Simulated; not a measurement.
# Al4As4, r2SCAN: a self-consistent calculation at fixed positions

Program: an electronic-structure code (development build), plane waves with its own PAW datasets. The cell is strained, with displaced atoms. It was generated, and needn't be a real material.

## Input

Lengths are in Å, energies in eV and positions fractional. Keys for the starting density, mixing and convergence are left out.

```yaml
crystal:
  lattice:
    - [-2.641678, 2.836673, 5.284375]
    - [2.928852, -2.786958, 5.403104]
    - [2.8214, 2.84795, 0.084222]
  atoms:
    - { symbol: Al, position: [0.982512, 0.006573, 0.004186] }
    - { symbol: Al, position: [0.020167, 0.492478, 0.47642] }
    - { symbol: Al, position: [0.494389, 0.996135, 0.492894] }
    - { symbol: Al, position: [0.507114, 0.521063, 0.00363] }
    - { symbol: As, position: [0.114976, 0.124826, 0.487693] }
    - { symbol: As, position: [0.114671, 0.637329, 0.9666] }
    - { symbol: As, position: [0.645274, 0.103947, 0.978592] }
    - { symbol: As, position: [0.657528, 0.632803, 0.444884] }
kpoints:
  mp_grid: { grid: [3, 3, 5], shift: [0.0, 0.5, 0.5] }
magnetization:
  spin_polarized: false
scf:
  occupations: { method: cold, width: 0.0319 }
  lower_state_search: "off"
hamiltonian:
  pseudopotentials: { kind: paw }
  xc: r2scan
basis:
  ecutwfc: 500
```

## Result

- Free energy: -21623.4363 eV per cell, -2702.9295 eV per atom (its zero depends on the PAW datasets)
- Energy extrapolated to zero smearing: -21623.4363 eV per cell
- Valence electrons: 72
- k-points at the start of the run: 23
- Spin: not polarised

Electrons near each atom are the smooth valence density's integral over a sphere (radii in Å: Al 1.40, As 1.40). The spheres may overlap, only waves up to 11 Å⁻¹ are summed, and the values aren't ionic charges.

| Atom | Electrons |
|---|---|
| Al 1 | 2.60 |
| Al 2 | 2.42 |
| Al 3 | 2.29 |
| Al 4 | 2.12 |
| As 5 | 14.48 |
| As 6 | 14.46 |
| As 7 | 14.52 |
| As 8 | 14.51 |

Long-wave Fourier components of the smooth valence density, as the integral over the cell of the density times exp(-iG·r), in electrons:

| h k l | d, Å | Re | Im |
|---|---|---|---|
| 0 1 0 | 6.453 | 2.48 | 2.68 |
| 1 0 0 | 6.265 | 4.59 | 4.18 |
| 1 1 0 | 5.338 | -2.35 | 0.32 |
| 0 0 1 | 4.006 | 0.39 | -1.15 |
| 1 -1 0 | 3.956 | 0.34 | 0.71 |
| 0 1 1 | 3.431 | 2.23 | 3.34 |
| 1 0 1 | 3.428 | 1.81 | 2.51 |
| 0 1 -1 | 3.377 | -0.43 | 0.03 |
| 1 0 -1 | 3.324 | -3.91 | -1.80 |
| 1 2 0 | 3.284 | 0.71 | -1.22 |
| 1 1 1 | 3.273 | -3.46 | 42.7 |
| 0 2 0 | 3.227 | 2.64 | -42.3 |
| 2 1 0 | 3.209 | 2.28 | -3.17 |
| 1 1 -1 | 3.139 | 12.0 | 39.5 |

This state isn't known to be the ground state.
